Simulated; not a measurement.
# Hg6Sr6O12, r2SCAN: a self-consistent calculation at fixed positions

Program: an electronic-structure code (development build), plane waves with its own PAW datasets. The cell is strained, with displaced atoms. It was generated, and needn't be a real material.

## Input

Lengths are in Å, energies in eV and positions fractional. Keys for the starting density, mixing and convergence are left out.

```yaml
crystal:
  lattice:
    - [5.547553, 3.327632, -0.032221]
    - [-1.849639, 3.328419, 0.040792]
    - [-0.180867, 0.12894, 18.976062]
  atoms:
    - { symbol: Hg, position: [0.193646, 0.822581, 0.664273] }
    - { symbol: Hg, position: [0.691453, 0.311073, 0.669783] }
    - { symbol: Hg, position: [0.003385, 0.363057, 0.334432] }
    - { symbol: Hg, position: [0.498715, 0.878305, 0.334119] }
    - { symbol: Hg, position: [0.319704, 0.316533, 0.999596] }
    - { symbol: Hg, position: [0.816998, 0.809858, 0.99645] }
    - { symbol: Sr, position: [0.188583, 0.81281, 0.170317] }
    - { symbol: Sr, position: [0.685701, 0.305398, 0.170416] }
    - { symbol: Sr, position: [0.006071, 0.358277, 0.834257] }
    - { symbol: Sr, position: [0.500332, 0.876083, 0.835094] }
    - { symbol: Sr, position: [0.311567, 0.325063, 0.500135] }
    - { symbol: Sr, position: [0.812658, 0.816704, 0.500702] }
    - { symbol: O, position: [0.313597, 0.311269, 0.103526] }
    - { symbol: O, position: [0.810904, 0.805906, 0.10192] }
    - { symbol: O, position: [0.18419, 0.812953, 0.768977] }
    - { symbol: O, position: [0.684684, 0.319795, 0.773091] }
    - { symbol: O, position: [0.503962, 0.860818, 0.436884] }
    - { symbol: O, position: [0.993775, 0.389421, 0.43563] }
    - { symbol: O, position: [0.319728, 0.323261, 0.897171] }
    - { symbol: O, position: [0.81376, 0.814934, 0.89852] }
    - { symbol: O, position: [0.003776, 0.369065, 0.232252] }
    - { symbol: O, position: [0.506091, 0.881941, 0.227159] }
    - { symbol: O, position: [0.187751, 0.813304, 0.563716] }
    - { symbol: O, position: [0.686738, 0.325099, 0.56391] }
kpoints:
  mp_grid: { grid: [3, 5, 1], shift: [0.5, 0.5, 0.5] }
magnetization:
  spin_polarized: false
scf:
  occupations: { method: fermi_dirac }
  lower_state_search: "off"
hamiltonian:
  pseudopotentials: { kind: paw }
  xc: r2scan
basis:
  ecutwfc: 500
```

## Result

- Free energy: -111132.2542 eV per cell, -4630.5106 eV per atom (its zero depends on the PAW datasets)
- Energy extrapolated to zero smearing: -111132.2542 eV per cell
- Valence electrons: 252
- k-points at the start of the run: 8
- Spin: not polarised

Electrons near each atom are the smooth valence density's integral over a sphere (radii in Å: Hg 1.40, Sr 1.40, O 0.95). The spheres may overlap, only waves up to 11 Å⁻¹ are summed, and the values aren't ionic charges.

| Atom | Electrons |
|---|---|
| Hg 1 | 18.90 |
| Hg 2 | 18.80 |
| Hg 3 | 18.95 |
| Hg 4 | 18.80 |
| Hg 5 | 18.87 |
| Hg 6 | 18.98 |
| Sr 7 | 8.16 |
| Sr 8 | 8.18 |
| Sr 9 | 8.16 |
| Sr 10 | 8.18 |
| Sr 11 | 8.15 |
| Sr 12 | 8.19 |
| O 13 | 5.68 |
| O 14 | 5.66 |
| O 15 | 5.67 |
| O 16 | 5.69 |
| O 17 | 5.70 |
| O 18 | 5.72 |
| O 19 | 5.72 |
| O 20 | 5.77 |
| O 21 | 5.71 |
| O 22 | 5.68 |
| O 23 | 5.73 |
| O 24 | 5.67 |

Long-wave Fourier components of the smooth valence density, as the integral over the cell of the density times exp(-iG·r), in electrons:

| h k l | d, Å | Re | Im |
|---|---|---|---|
| 0 0 1 | 18.972 | -0.14 | 0.35 |
| 0 0 2 | 9.486 | 0.03 | 1.77 |
| 1 0 0 | 6.465 | -0.90 | -0.24 |
| 0 0 3 | 6.324 | 32.2 | 2.13 |
| 1 0 -1 | 6.139 | -0.35 | 0.88 |
| 1 0 1 | 6.100 | -1.51 | 0.61 |
| 1 0 -2 | 5.368 | 1.16 | -0.50 |
| 1 0 2 | 5.317 | -0.98 | 0.60 |
| 0 0 4 | 4.743 | 0.11 | 2.64 |
| 1 0 -3 | 4.545 | -0.11 | -1.17 |
| 1 0 3 | 4.498 | 1.27 | 0.21 |
| 1 0 -4 | 3.843 | 2.25 | 2.55 |
| 1 0 4 | 3.805 | -2.40 | 1.34 |
| 0 1 0 | 3.805 | 0.57 | -0.78 |

This state isn't known to be the ground state.
